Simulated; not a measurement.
# Cs4O6Te2, r2SCAN: a self-consistent calculation at fixed positions

Program: an electronic-structure code (development build), plane waves with its own PAW datasets. The cell is a known structure type with other elements put in, at an estimated volume. It was generated, and needn't be a real material.

## Input

Lengths are in Å, energies in eV and positions fractional. Keys for the starting density, mixing and convergence are left out.

```yaml
crystal:
  lattice:
    - [3.346319, 5.795991, 0.0]
    - [-3.346319, 5.795991, 0.0]
    - [0.0, 0.0, 7.53468]
  atoms:
    - { symbol: Cs, position: [0.0, 0.0, 0.0] }
    - { symbol: O, position: [0.269, 0.1126, 0.2595] }
    - { symbol: O, position: [0.6184, 0.269, 0.2595] }
    - { symbol: O, position: [0.1126, 0.6184, 0.2595] }
    - { symbol: O, position: [0.731, 0.8874, 0.7405] }
    - { symbol: O, position: [0.3816, 0.731, 0.7405] }
    - { symbol: O, position: [0.8874, 0.3816, 0.7405] }
    - { symbol: Cs, position: [0.3333, 0.3334, 0.6246] }
    - { symbol: Cs, position: [0.6667, 0.6666, 0.3754] }
    - { symbol: Te, position: [0.3333, 0.3334, 0.14428] }
    - { symbol: Te, position: [0.6667, 0.6666, 0.85572] }
    - { symbol: Cs, position: [0.0, 0.0, 0.5] }
kpoints:
  mp_grid: { grid: [3, 3, 3], shift: [0.0, 0.0, 0.5] }
magnetization:
  spin_polarized: false
scf:
  occupations: { method: gaussian, width: 0.0808 }
  lower_state_search: "off"
hamiltonian:
  pseudopotentials: { kind: paw }
  xc: r2scan
basis:
  ecutwfc: 500
```

## Result

- Free energy: -40147.8595 eV per cell, -3345.6550 eV per atom (its zero depends on the PAW datasets)
- Energy extrapolated to zero smearing: -40147.8595 eV per cell
- Valence electrons: 104
- k-points at the start of the run: 14
- Spin: not polarised

Electrons near each atom are the smooth valence density's integral over a sphere (radii in Å: Cs 1.40, O 0.95, Te 1.40). The spheres may overlap, only waves up to 11 Å⁻¹ are summed, and the values aren't ionic charges.

| Atom | Electrons |
|---|---|
| Cs 1 | 6.73 |
| O 2 | 5.65 |
| O 3 | 5.65 |
| O 4 | 5.65 |
| O 5 | 5.65 |
| O 6 | 5.65 |
| O 7 | 5.65 |
| Cs 8 | 6.71 |
| Cs 9 | 6.71 |
| Te 10 | 14.51 |
| Te 11 | 14.51 |
| Cs 12 | 6.73 |

Long-wave Fourier components of the smooth valence density, as the integral over the cell of the density times exp(-iG·r), in electrons:

| h k l | d, Å | Re | Im |
|---|---|---|---|
| 0 0 1 | 7.535 | 5.04 | 0.00 |
| 0 1 0 | 5.796 | -7.84 | 0.00 |
| 1 0 0 | 5.796 | -7.82 | 0.00 |
| 1 1 0 | 5.796 | -7.83 | 0.00 |
| 0 1 1 | 4.594 | -23.9 | 0.00 |
| 0 1 -1 | 4.594 | 16.8 | 0.00 |
| 1 0 1 | 4.594 | -23.9 | 0.00 |
| 1 0 -1 | 4.594 | 16.8 | 0.00 |
| 1 1 1 | 4.594 | 16.8 | 0.00 |
| 1 1 -1 | 4.594 | -23.9 | 0.00 |
| 0 0 2 | 3.767 | -26.9 | 0.00 |
| 1 -1 0 | 3.346 | 24.8 | 0.00 |
| 1 2 0 | 3.346 | 24.8 | 0.00 |
| 2 1 0 | 3.346 | 24.8 | 0.00 |

This state isn't known to be the ground state.
